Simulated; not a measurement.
# Ni5Y, LDA: a self-consistent calculation at fixed positions

Program: an electronic-structure code (development build), plane waves with its own PAW datasets. The cell is a known structure type with other elements put in, then strained and with its atoms displaced. It was generated, and needn't be a real material.

## Input

Lengths are in Å, energies in eV and positions fractional. Keys for the starting density, mixing and convergence are left out.

```yaml
crystal:
  lattice:
    - [2.328992, 4.344879, -0.125248]
    - [-2.39535, 4.383191, -0.108761]
    - [-0.013745, -0.112634, 3.919315]
  atoms:
    - { symbol: Ni, position: [0.516456, 0.491342, 0.490986], spin: 2, spin_axis: [0.94983, -0.27302, -0.15257] }
    - { symbol: Ni, position: [0.493168, 0.019953, 0.504455], spin: 2, spin_axis: [0.76316, 0.50841, -0.39888] }
    - { symbol: Ni, position: [0.989974, 0.503183, 0.487572], spin: 2, spin_axis: [0.27868, 0.71937, 0.63628] }
    - { symbol: "Y", position: [0.997828, 0.998344, 0.002136] }
    - { symbol: Ni, position: [0.337031, 0.329417, 0.021548], spin: 2, spin_axis: [-0.49165, -0.65995, -0.5681] }
    - { symbol: Ni, position: [0.67266, 0.669241, 0.00268], spin: 2, spin_axis: [-0.30934, -0.18415, -0.93295] }
kpoints:
  mp_grid: { grid: [4, 4, 5], shift: [0.5, 0.5, 0.5] }
magnetization:
  noncollinear: true
  spin_orbit: false
scf:
  occupations: { method: fermi_dirac }
hamiltonian:
  pseudopotentials: { kind: paw }
  xc: lda
basis:
  ecutwfc: 420
```

## Result

- Free energy: -32614.1702 eV per cell, -5435.6950 eV per atom (its zero depends on the PAW datasets)
- Energy extrapolated to zero smearing: -32614.0430 eV per cell
- Valence electrons: 101
- k-points at the start of the run: 80
- Spin: spinor wavefunctions, with every site's spin moment under 0.01 μB

Electrons near each atom are the smooth valence density's integral over a sphere (radii in Å: Ni 1.38, Y 1.40). The spheres may overlap, only waves up to 11 Å⁻¹ are summed, and the values aren't ionic charges.

| Atom | Electrons |
|---|---|
| Ni 1 | 17.90 |
| Ni 2 | 17.96 |
| Ni 3 | 17.99 |
| Y 4 | 8.97 |
| Ni 5 | 17.96 |
| Ni 6 | 17.95 |

Long-wave Fourier components of the smooth valence density, as its integral over the cell times exp(-iG·r), in electrons:

| h k l | d, Å | Re | Im |
|---|---|---|---|
| 1 1 0 | 4.358 | -24.5 | 0.46 |
| 0 1 0 | 4.181 | -23.3 | -2.46 |
| 1 0 0 | 4.126 | -23.4 | 2.47 |
| 0 0 1 | 3.915 | -8.31 | -4.02 |
| 1 1 -1 | 2.996 | 3.31 | -0.36 |
| 1 0 -1 | 2.888 | 6.39 | -1.39 |
| 0 1 -1 | 2.887 | 6.94 | -0.84 |
| 1 1 1 | 2.835 | 5.53 | 1.37 |
| 0 1 1 | 2.830 | 4.09 | 5.27 |
| 1 0 1 | 2.794 | 3.83 | -0.74 |
| 1 2 0 | 2.493 | 16.5 | 2.36 |
| 2 1 0 | 2.457 | 16.2 | -1.16 |
| 1 -1 0 | 2.362 | 15.6 | -5.65 |
| 2 2 0 | 2.179 | 26.5 | -1.28 |

This state isn't known to be the ground state.
